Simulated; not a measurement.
# LuAl8Fe4, a composed functional: a self-consistent calculation at fixed positions

Program: an electronic-structure code (development build), plane waves with its own PAW datasets. The cell is strained, with displaced atoms. It was generated, and needn't be a real material.

## Input

Lengths are in Å, energies in eV and positions fractional. Keys for the starting density, mixing and convergence are left out.

```yaml
crystal:
  lattice:
    - [0.00057, 0.000177, 5.003526]
    - [4.327929, -4.327539, 2.502103]
    - [4.329322, 4.329502, -2.501117]
  atoms:
    - { symbol: Lu, position: [0.046888, 0.999347, 0.030849] }
    - { symbol: Al, position: [0.506816, 0.761008, 0.781883] }
    - { symbol: Al, position: [0.234872, 0.23818, 0.758594] }
    - { symbol: Al, position: [0.521277, 0.224013, 0.234778] }
    - { symbol: Al, position: [0.664808, 0.795319, 0.216329] }
    - { symbol: Al, position: [0.9561, 0.339846, 0.328257] }
    - { symbol: Al, position: [0.333869, 0.666655, 0.363664] }
    - { symbol: Al, position: [0.051869, 0.623231, 0.661078] }
    - { symbol: Al, position: [0.658256, 0.309621, 0.6709] }
    - { symbol: Fe, position: [0.519869, 0.993867, 0.521165] }
    - { symbol: Fe, position: [0.530904, 0.499981, 0.00584] }
    - { symbol: Fe, position: [0.980595, 0.016794, 0.486947] }
    - { symbol: Fe, position: [0.982657, 0.509379, 0.979945] }
kpoints:
  mp_grid: { grid: [4, 3, 3], shift: [0.5, 0.5, 0.5] }
magnetization:
  spin_polarized: false
scf:
  occupations: { method: fermi_dirac }
  lower_state_search: "off"
hamiltonian:
  pseudopotentials: { kind: paw }
  xc: { exchange: { rpw86: 0.86, rpbe: 0.14 }, correlation: vwn5 }
basis:
  ecutwfc: 420
```

## Result

- Free energy: -37486.4891 eV per cell, -2883.5761 eV per atom (its zero depends on the PAW datasets)
- Energy extrapolated to zero smearing: -37486.2522 eV per cell
- Valence electrons: 113
- k-points at the start of the run: 18
- Spin: not polarised

Electrons near each atom are the smooth valence density's integral over a sphere (radii in Å: Lu 1.40, Al 1.40, Fe 1.40). The spheres may overlap, only waves up to 11 Å⁻¹ are summed, and the values aren't ionic charges.

| Atom | Electrons |
|---|---|
| Lu 1 | 23.00 |
| Al 2 | 2.57 |
| Al 3 | 2.58 |
| Al 4 | 2.56 |
| Al 5 | 2.54 |
| Al 6 | 2.49 |
| Al 7 | 2.29 |
| Al 8 | 2.39 |
| Al 9 | 2.48 |
| Fe 10 | 16.04 |
| Fe 11 | 16.17 |
| Fe 12 | 16.15 |
| Fe 13 | 16.02 |

Long-wave Fourier components of the smooth valence density, as its integral over the cell times exp(-iG·r), in electrons:

| h k l | d, Å | Re | Im |
|---|---|---|---|
| 0 0 1 | 6.123 | 18.8 | -2.07 |
| 0 1 0 | 6.120 | 19.2 | -0.54 |
| 1 1 0 | 4.332 | 18.2 | -8.22 |
| 1 0 0 | 4.332 | 17.5 | 1.46 |
| 1 1 -1 | 4.332 | 18.6 | -1.71 |
| 1 0 -1 | 4.332 | 17.8 | -0.77 |
| 0 1 1 | 4.329 | -32.3 | -3.00 |
| 0 1 -1 | 4.329 | -32.0 | 7.09 |
| 1 1 1 | 3.063 | 14.5 | -16.9 |
| 1 0 1 | 3.063 | 15.4 | -7.59 |
| 1 1 -2 | 3.062 | 17.2 | -1.36 |
| 1 0 -2 | 3.062 | 17.6 | -1.00 |
| 1 2 0 | 3.062 | 17.0 | -3.49 |
| 1 2 -1 | 3.062 | 17.3 | 1.36 |

This state isn't known to be the ground state.
